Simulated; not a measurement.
# Rh4Zn4, r2SCAN: a self-consistent calculation at fixed positions

Program: an electronic-structure code (development build), plane waves with its own PAW datasets. The cell is a crystal's, with a point defect. It was generated, and needn't be a real material.

## Input

Lengths are in Å, energies in eV and positions fractional. Keys for the starting density, mixing and convergence are left out.

```yaml
crystal:
  lattice:
    - [5.890796, -0.029866, 0.080224]
    - [-0.029866, 6.275885, 0.069946]
    - [0.040112, 0.034973, 3.079976]
  atoms:
    - { symbol: Rh, position: [0.248869, 0.242293, 0.489917] }
    - { symbol: Rh, position: [0.267901, 0.743917, 0.485483] }
    - { symbol: Zn, position: [0.770791, 0.254467, 0.513695] }
    - { symbol: Rh, position: [0.752752, 0.733249, 0.497315] }
    - { symbol: Rh, position: [0.005605, 0.036652, 0.033791] }
    - { symbol: Zn, position: [0.006388, 0.515286, 0.987694] }
    - { symbol: Zn, position: [0.51845, 0.981852, 0.994587] }
    - { symbol: Zn, position: [0.503055, 0.515124, 0.986732] }
kpoints:
  mp_grid: { grid: [3, 3, 6], shift: [0.5, 0.0, 0.0] }
magnetization:
  spin_polarized: false
scf:
  occupations: { method: fermi_dirac, width: 0.0103 }
  lower_state_search: "off"
hamiltonian:
  pseudopotentials: { kind: paw }
  xc: r2scan
basis:
  ecutwfc: 500
```

## Result

- Free energy: -38965.0911 eV per cell, -4870.6364 eV per atom (its zero depends on the PAW datasets)
- Energy extrapolated to zero smearing: -38965.0899 eV per cell
- Valence electrons: 116
- k-points at the start of the run: 28
- Spin: not polarised

Electrons near each atom are the smooth valence density's integral over a sphere (radii in Å: Rh 1.40, Zn 1.40). The spheres may overlap, only waves up to 11 Å⁻¹ are summed, and the values aren't ionic charges.

| Atom | Electrons |
|---|---|
| Rh 1 | 16.33 |
| Rh 2 | 16.35 |
| Zn 3 | 11.47 |
| Rh 4 | 16.38 |
| Rh 5 | 16.42 |
| Zn 6 | 11.54 |
| Zn 7 | 11.46 |
| Zn 8 | 11.58 |

Long-wave Fourier components of the smooth valence density, as the integral over the cell of the density times exp(-iG·r), in electrons:

| h k l | d, Å | Re | Im |
|---|---|---|---|
| 0 1 0 | 6.274 | 2.16 | 4.13 |
| 1 0 0 | 5.889 | 4.33 | -3.72 |
| 1 -1 0 | 4.316 | 7.19 | 5.96 |
| 1 1 0 | 4.272 | -0.57 | -7.78 |
| 0 2 0 | 3.137 | -6.33 | -10.2 |
| 0 0 1 | 3.079 | -5.00 | -1.79 |
| 2 0 0 | 2.945 | -4.10 | 1.15 |
| 0 1 1 | 2.789 | 3.23 | -4.79 |
| 1 -2 0 | 2.781 | 1.36 | 8.78 |
| 1 0 1 | 2.759 | -0.56 | 0.08 |
| 1 2 0 | 2.757 | 0.48 | -3.66 |
| 0 1 -1 | 2.739 | 2.17 | 1.43 |
| 1 0 -1 | 2.699 | 3.59 | 4.38 |
| 2 -1 0 | 2.676 | 2.83 | -0.05 |

This state isn't known to be the ground state.
